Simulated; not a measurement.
# Nb4B8Co4, a composed functional: a self-consistent calculation at fixed positions

Program: an electronic-structure code (development build), plane waves with its own PAW datasets. The cell is strained, with displaced atoms. It was generated, and needn't be a real material.

## Input

Lengths are in Å, energies in eV and positions fractional. Keys for the starting density, mixing and convergence are left out.

```yaml
crystal:
  lattice:
    - [6.134754, -0.069282, -0.134186]
    - [-0.035767, 3.282408, 0.017225]
    - [-0.181994, 0.045252, 8.433733]
  atoms:
    - { symbol: Nb, position: [0.132064, 0.247184, 0.132422] }
    - { symbol: Nb, position: [0.353717, 0.78872, 0.612765] }
    - { symbol: Nb, position: [0.618379, 0.235313, 0.369471] }
    - { symbol: Nb, position: [0.87329, 0.750909, 0.881532] }
    - { symbol: B, position: [0.151909, 0.218732, 0.803837] }
    - { symbol: B, position: [0.306294, 0.749946, 0.295403] }
    - { symbol: B, position: [0.668648, 0.271074, 0.676561] }
    - { symbol: B, position: [0.829135, 0.773023, 0.160781] }
    - { symbol: B, position: [0.225404, 0.218054, 0.416215] }
    - { symbol: B, position: [0.260668, 0.701724, 0.900692] }
    - { symbol: B, position: [0.739654, 0.269039, 0.088376] }
    - { symbol: B, position: [0.732822, 0.764507, 0.586709] }
    - { symbol: Co, position: [0.992043, 0.291093, 0.628766] }
    - { symbol: Co, position: [0.5195, 0.737737, 0.109055] }
    - { symbol: Co, position: [0.51671, 0.26784, 0.878107] }
    - { symbol: Co, position: [0.019668, 0.771955, 0.39132] }
kpoints:
  mp_grid: { grid: [3, 6, 2], shift: [0.5, 0.0, 0.0] }
magnetization:
  spin_polarized: false
scf:
  occupations: { method: fermi_dirac }
  lower_state_search: "off"
hamiltonian:
  pseudopotentials: { kind: paw }
  xc: { exchange: r2scan, correlation: pbesol }
basis:
  ecutwfc: 500
```

## Result

- Free energy: -40088.3623 eV per cell, -2505.5226 eV per atom (its zero depends on the PAW datasets)
- Energy extrapolated to zero smearing: -40088.2109 eV per cell
- Valence electrons: 144
- k-points at the start of the run: 20
- Spin: not polarised

Electrons near each atom are the smooth valence density's integral over a sphere (radii in Å: Nb 1.40, B 1.15, Co 1.39). The spheres may overlap, only waves up to 11 Å⁻¹ are summed, and the values aren't ionic charges.

| Atom | Electrons |
|---|---|
| Nb 1 | 11.37 |
| Nb 2 | 11.40 |
| Nb 3 | 11.24 |
| Nb 4 | 11.42 |
| B 5 | 3.34 |
| B 6 | 3.12 |
| B 7 | 3.18 |
| B 8 | 3.25 |
| B 9 | 3.17 |
| B 10 | 2.93 |
| B 11 | 3.19 |
| B 12 | 3.04 |
| Co 13 | 17.51 |
| Co 14 | 17.42 |
| Co 15 | 17.22 |
| Co 16 | 17.37 |

Long-wave Fourier components of the smooth valence density, as its integral over the cell times exp(-iG·r), in electrons:

| h k l | d, Å | Re | Im |
|---|---|---|---|
| 0 0 1 | 8.427 | 0.30 | 1.10 |
| 1 0 0 | 6.129 | 0.76 | 0.87 |
| 1 0 -1 | 5.062 | -21.8 | 4.04 |
| 1 0 1 | 4.858 | -25.8 | 6.96 |
| 0 0 2 | 4.214 | 4.44 | -0.98 |
| 1 0 -2 | 3.545 | 8.41 | 1.65 |
| 1 0 2 | 3.404 | -11.4 | -0.15 |
| 0 1 0 | 3.282 | -1.22 | 0.19 |
| 0 1 1 | 3.068 | 13.8 | -3.78 |
| 2 0 0 | 3.065 | 39.5 | -9.13 |
| 0 1 -1 | 3.048 | -20.1 | 3.49 |
| 2 0 -1 | 2.921 | 18.0 | -2.98 |
| 1 -1 0 | 2.920 | -2.01 | -2.67 |
| 1 1 0 | 2.867 | 1.99 | -0.65 |

This state isn't known to be the ground state.
